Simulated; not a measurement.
# Ga4Ag4, PBE: a self-consistent calculation at fixed positions

Program: an electronic-structure code (development build), plane waves with its own PAW datasets. The cell is strained, with displaced atoms. It was generated, and needn't be a real material.

## Input

Lengths are in Å, energies in eV and positions fractional. Keys for the starting density, mixing and convergence are left out.

```yaml
crystal:
  lattice:
    - [3.265267, 3.106231, -3.049568]
    - [-3.283971, 3.137377, 3.06201]
    - [3.21948, -0.003131, 3.00065]
  atoms:
    - { symbol: Ga, position: [0.258297, 0.252495, 0.500118] }
    - { symbol: Ga, position: [0.757285, 0.757737, 0.506174] }
    - { symbol: Ga, position: [0.498105, 0.000957, 0.007283] }
    - { symbol: Ga, position: [0.996935, 0.503007, 0.992399] }
    - { symbol: Ag, position: [0.99292, 0.003011, 0.003418] }
    - { symbol: Ag, position: [0.49843, 0.507665, 0.993206] }
    - { symbol: Ag, position: [0.75091, 0.251456, 0.497301] }
    - { symbol: Ag, position: [0.253146, 0.749277, 0.503388] }
kpoints:
  mp_grid: { grid: [4, 4, 4], shift: [0.0, 0.0, 0.5] }
magnetization:
  spin_polarized: false
scf:
  occupations: { method: fermi_dirac, width: 0.0649 }
  lower_state_search: "off"
hamiltonian:
  pseudopotentials: { kind: paw }
  xc: pbe
basis:
  ecutwfc: 420
```

## Result

- Free energy: -45492.8536 eV per cell, -5686.6067 eV per atom (its zero depends on the PAW datasets)
- Energy extrapolated to zero smearing: -45492.8331 eV per cell
- Valence electrons: 128
- k-points at the start of the run: 32
- Spin: not polarised

Electrons near each atom are the smooth valence density's integral over a sphere (radii in Å: Ga 1.40, Ag 1.40). The spheres may overlap, only waves up to 11 Å⁻¹ are summed, and the values aren't ionic charges.

| Atom | Electrons |
|---|---|
| Ga 1 | 12.16 |
| Ga 2 | 12.18 |
| Ga 3 | 12.17 |
| Ga 4 | 12.17 |
| Ag 5 | 18.25 |
| Ag 6 | 18.24 |
| Ag 7 | 18.25 |
| Ag 8 | 18.25 |

Long-wave Fourier components of the smooth valence density, as its integral over the cell times exp(-iG·r), in electrons:

| h k l | d, Å | Re | Im |
|---|---|---|---|
| 0 1 0 | 5.135 | 0.16 | 0.61 |
| 1 0 0 | 5.101 | -0.32 | 0.65 |
| 1 -1 0 | 4.468 | -0.05 | 1.25 |
| 0 0 1 | 4.390 | -0.03 | 0.84 |
| 0 1 -1 | 3.406 | 0.83 | 2.31 |
| 1 0 1 | 3.394 | 0.41 | 0.58 |
| 0 1 1 | 3.272 | -1.02 | -1.20 |
| 1 0 -1 | 3.265 | 0.09 | 0.50 |
| 1 -1 1 | 3.247 | 15.4 | 1.71 |
| 1 1 0 | 3.122 | 14.8 | 0.89 |
| 1 -1 -1 | 3.028 | 14.3 | 0.52 |
| 1 -2 0 | 2.696 | 1.11 | 0.01 |
| 2 -1 0 | 2.681 | 0.06 | 0.24 |
| 0 2 0 | 2.567 | -0.02 | -0.73 |

This state isn't known to be the ground state.
